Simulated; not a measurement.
# Ru3LuB2, PBE: a self-consistent calculation at fixed positions

Program: an electronic-structure code (development build), plane waves with its own PAW datasets. The cell is strained, with displaced atoms. It was generated, and needn't be a real material.

## Input

Lengths are in Å, energies in eV and positions fractional. Keys for the starting density, mixing and convergence are left out.

```yaml
crystal:
  lattice:
    - [2.686277, 4.806637, 0.097459]
    - [-2.573599, 4.741582, 0.070187]
    - [0.015123, 0.053672, 2.909216]
  atoms:
    - { symbol: Ru, position: [0.474764, 0.521834, 0.477916] }
    - { symbol: Ru, position: [0.476151, 0.004846, 0.498185] }
    - { symbol: Ru, position: [0.003488, 0.494634, 0.510374] }
    - { symbol: Lu, position: [0.050745, 0.96678, 0.998649] }
    - { symbol: B, position: [0.334729, 0.317138, 0.001135] }
    - { symbol: B, position: [0.590006, 0.705538, 0.998346] }
kpoints:
  mp_grid: { grid: [4, 4, 6], shift: [0.0, 0.5, 0.5] }
magnetization:
  spin_polarized: false
scf:
  occupations: { method: fermi_dirac }
  lower_state_search: "off"
hamiltonian:
  pseudopotentials: { kind: paw }
  xc: pbe
basis:
  ecutwfc: 420
```

## Result

- Free energy: -32681.3672 eV per cell, -5446.8945 eV per atom (its zero depends on the PAW datasets)
- Energy extrapolated to zero smearing: -32681.3042 eV per cell
- Valence electrons: 79
- k-points at the start of the run: 48
- Spin: not polarised

Electrons near each atom are the smooth valence density's integral over a sphere (radii in Å: Ru 1.40, Lu 1.40, B 1.15). The spheres may overlap, only waves up to 11 Å⁻¹ are summed, and the values aren't ionic charges.

| Atom | Electrons |
|---|---|
| Ru 1 | 15.88 |
| Ru 2 | 16.07 |
| Ru 3 | 15.56 |
| Lu 4 | 23.21 |
| B 5 | 3.50 |
| B 6 | 3.59 |

Long-wave Fourier components of the smooth valence density, as its integral over the cell times exp(-iG·r), in electrons:

| h k l | d, Å | Re | Im |
|---|---|---|---|
| 1 1 0 | 4.771 | 6.21 | -4.08 |
| 1 0 0 | 4.653 | 4.40 | -11.6 |
| 0 1 0 | 4.560 | 6.27 | 5.37 |
| 0 0 1 | 2.908 | -8.48 | -0.66 |
| 2 1 0 | 2.751 | 7.71 | -4.99 |
| 1 2 0 | 2.693 | 9.54 | 2.47 |
| 1 -1 0 | 2.629 | 6.76 | -5.89 |
| 1 1 1 | 2.523 | 22.5 | -2.38 |
| 1 0 1 | 2.495 | 20.6 | -0.63 |
| 0 1 1 | 2.461 | 21.8 | 3.22 |
| 1 1 -1 | 2.444 | 21.8 | 0.45 |
| 0 1 -1 | 2.442 | 21.4 | 1.97 |
| 1 0 -1 | 2.437 | 20.5 | -4.20 |
| 2 2 0 | 2.385 | 35.5 | -1.37 |

This state isn't known to be the ground state.
